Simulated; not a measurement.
# Ir4Y2Si4, a composed functional: a self-consistent calculation at fixed positions

Program: an electronic-structure code (development build), plane waves with its own PAW datasets. The cell matches entry 1518050 of the Crystallography Open Database, at 1.049 times its volume per atom.

## Input

Lengths are in Å, energies in eV and positions fractional. Keys for the starting density, mixing and convergence are left out.

```yaml
crystal:
  lattice:
    - [4.13727438, 0.0, 0.0]
    - [0.0, 4.13727438, 0.0]
    - [0.0, 0.0, 9.87581212]
  atoms:
    - { symbol: Ir, position: [0.75, 0.25, 0.0] }
    - { symbol: Ir, position: [0.25, 0.75, 0.0] }
    - { symbol: Ir, position: [0.25, 0.25, 0.626] }
    - { symbol: Ir, position: [0.75, 0.75, 0.374] }
    - { symbol: "Y", position: [0.25, 0.25, 0.252] }
    - { symbol: "Y", position: [0.75, 0.75, 0.748] }
    - { symbol: Si, position: [0.75, 0.25, 0.5] }
    - { symbol: Si, position: [0.25, 0.75, 0.5] }
    - { symbol: Si, position: [0.25, 0.25, 0.867] }
    - { symbol: Si, position: [0.75, 0.75, 0.133] }
kpoints:
  mp_grid: { grid: [4, 4, 2], shift: [0.5, 0.5, 0.5] }
magnetization:
  spin_polarized: false
scf:
  occupations: { method: fermi_dirac }
  lower_state_search: "off"
hamiltonian:
  pseudopotentials: { kind: paw }
  xc:
    exchange: { pbe: { weight: 1.0, kappa: 0.684, mu: 0.1605 } }
    correlation: lyp
basis:
  ecutwfc: 420
```

## Result

- Free energy: -57440.2656 eV per cell, -5744.0266 eV per atom (its zero depends on the PAW datasets)
- Energy extrapolated to zero smearing: -57440.1865 eV per cell
- Valence electrons: 106
- k-points at the start of the run: 3
- Spin: not polarised

Electrons near each atom are the smooth valence density's integral over a sphere (radii in Å: Ir 1.40, Y 1.40, Si 1.40). The spheres may overlap, only waves up to 11 Å⁻¹ are summed, and the values aren't ionic charges.

| Atom | Electrons |
|---|---|
| Ir 1 | 16.18 |
| Ir 2 | 16.18 |
| Ir 3 | 16.41 |
| Ir 4 | 16.41 |
| Y 5 | 8.86 |
| Y 6 | 8.86 |
| Si 7 | 3.90 |
| Si 8 | 3.90 |
| Si 9 | 4.00 |
| Si 10 | 4.00 |

Long-wave Fourier components of the smooth valence density, as its integral over the cell times exp(-iG·r), in electrons:

| h k l | d, Å | Re | Im |
|---|---|---|---|
| 0 0 1 | 9.876 | 6.98 | 0.00 |
| 0 0 2 | 4.938 | 15.8 | 0.00 |
| 0 1 1 | 3.816 | 6.73 | 0.00 |
| 0 1 -1 | 3.816 | -6.73 | 0.00 |
| 1 0 1 | 3.816 | 6.73 | 0.00 |
| 1 0 -1 | 3.816 | -6.73 | 0.00 |
| 0 0 3 | 3.292 | 32.9 | 0.00 |
| 0 1 2 | 3.171 | -18.3 | 0.00 |
| 0 1 -2 | 3.171 | 18.3 | 0.00 |
| 1 0 2 | 3.171 | -18.3 | 0.00 |
| 1 0 -2 | 3.171 | 18.3 | 0.00 |
| 1 1 0 | 2.925 | -10.1 | 0.00 |
| 1 -1 0 | 2.925 | 10.1 | 0.00 |
| 1 1 1 | 2.805 | 28.8 | 0.00 |

This state isn't known to be the ground state.
